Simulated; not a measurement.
# EuAg4Sb2P2As4Ce2, a composed functional: a self-consistent calculation at fixed positions

Program: an electronic-structure code (development build), plane waves with its own PAW datasets. The cell is a stack of two films. It was generated, and needn't be a real material.

## Input

Lengths are in Å, energies in eV and positions fractional. Keys for the starting density, mixing and convergence are left out.

```yaml
crystal:
  lattice:
    - [4.380215, 0.016534, -0.02722]
    - [0.03603, 9.610281, 0.084162]
    - [-0.055574, 0.078845, 9.078388]
  atoms:
    - { symbol: Eu, position: [0.393057, 0.204131, 0.114942] }
    - { symbol: Ag, position: [0.396961, 0.585116, 0.218532] }
    - { symbol: Ag, position: [0.836038, 0.663002, 0.409254] }
    - { symbol: Ag, position: [0.86828, 0.506314, 0.048441] }
    - { symbol: Ag, position: [0.901636, 0.891045, 0.141798] }
    - { symbol: Sb, position: [0.403063, 0.894172, 0.272115] }
    - { symbol: Sb, position: [0.873083, 0.336213, 0.289625] }
    - { symbol: P, position: [0.120403, 0.528776, 0.824642] }
    - { symbol: P, position: [0.611895, 0.509138, 0.611835] }
    - { symbol: As, position: [0.112787, 0.681644, 0.60344] }
    - { symbol: As, position: [0.616542, 0.338381, 0.838108] }
    - { symbol: Ce, position: [0.120176, 0.256548, 0.582405] }
    - { symbol: Ce, position: [0.600463, 0.797789, 0.818995] }
    - { symbol: As, position: [0.097895, 0.984504, 0.829253] }
    - { symbol: As, position: [0.597477, 0.012048, 0.594929] }
kpoints:
  mp_grid: { grid: [4, 2, 2], shift: [0.0, 0.5, 0.5] }
magnetization:
  spin_polarized: false
scf:
  occupations: { method: fermi_dirac }
  lower_state_search: "off"
hamiltonian:
  pseudopotentials: { kind: paw }
  xc:
    exchange: { pbe: { weight: 1.0, kappa: 1.274, mu: 0.2151 } }
    correlation: pbesol
basis:
  ecutwfc: 420
```

## Result

- Free energy: -86329.9339 eV per cell, -5755.3289 eV per atom (its zero depends on the PAW datasets)
- Energy extrapolated to zero smearing: -86329.2376 eV per cell
- Valence electrons: 217
- k-points at the start of the run: 8
- Spin: not polarised

Electrons near each atom are the smooth valence density's integral over a sphere (radii in Å: Eu 1.40, Ag 1.40, Sb 1.40, P 1.39, As 1.40, Ce 1.40). The spheres may overlap, only waves up to 11 Å⁻¹ are summed, and the values aren't ionic charges.

| Atom | Electrons |
|---|---|
| Eu 1 | 14.75 |
| Ag 2 | 17.99 |
| Ag 3 | 18.33 |
| Ag 4 | 18.21 |
| Ag 5 | 18.22 |
| Sb 6 | 13.21 |
| Sb 7 | 13.29 |
| P 8 | 4.44 |
| P 9 | 4.33 |
| As 10 | 14.33 |
| As 11 | 13.91 |
| Ce 12 | 9.27 |
| Ce 13 | 9.36 |
| As 14 | 13.97 |
| As 15 | 13.86 |

Long-wave Fourier components of the smooth valence density, as its integral over the cell times exp(-iG·r), in electrons:

| h k l | d, Å | Re | Im |
|---|---|---|---|
| 0 1 0 | 9.609 | -12.0 | 20.2 |
| 0 0 1 | 9.077 | 8.33 | -21.7 |
| 0 1 1 | 6.657 | 9.21 | -0.17 |
| 0 1 -1 | 6.542 | -11.8 | -28.3 |
| 0 2 0 | 4.804 | 8.98 | 7.15 |
| 0 0 2 | 4.538 | -25.1 | -23.2 |
| 1 0 0 | 4.380 | 6.99 | 17.6 |
| 0 2 1 | 4.277 | 18.3 | 26.9 |
| 0 2 -1 | 4.216 | 19.5 | 22.1 |
| 0 1 2 | 4.132 | -11.4 | -12.8 |
| 0 1 -2 | 4.076 | -8.56 | 3.75 |
| 1 1 0 | 3.997 | -10.8 | -0.79 |
| 1 -1 0 | 3.974 | -6.71 | -26.4 |
| 1 0 -1 | 3.964 | -6.12 | -0.08 |

This state isn't known to be the ground state.
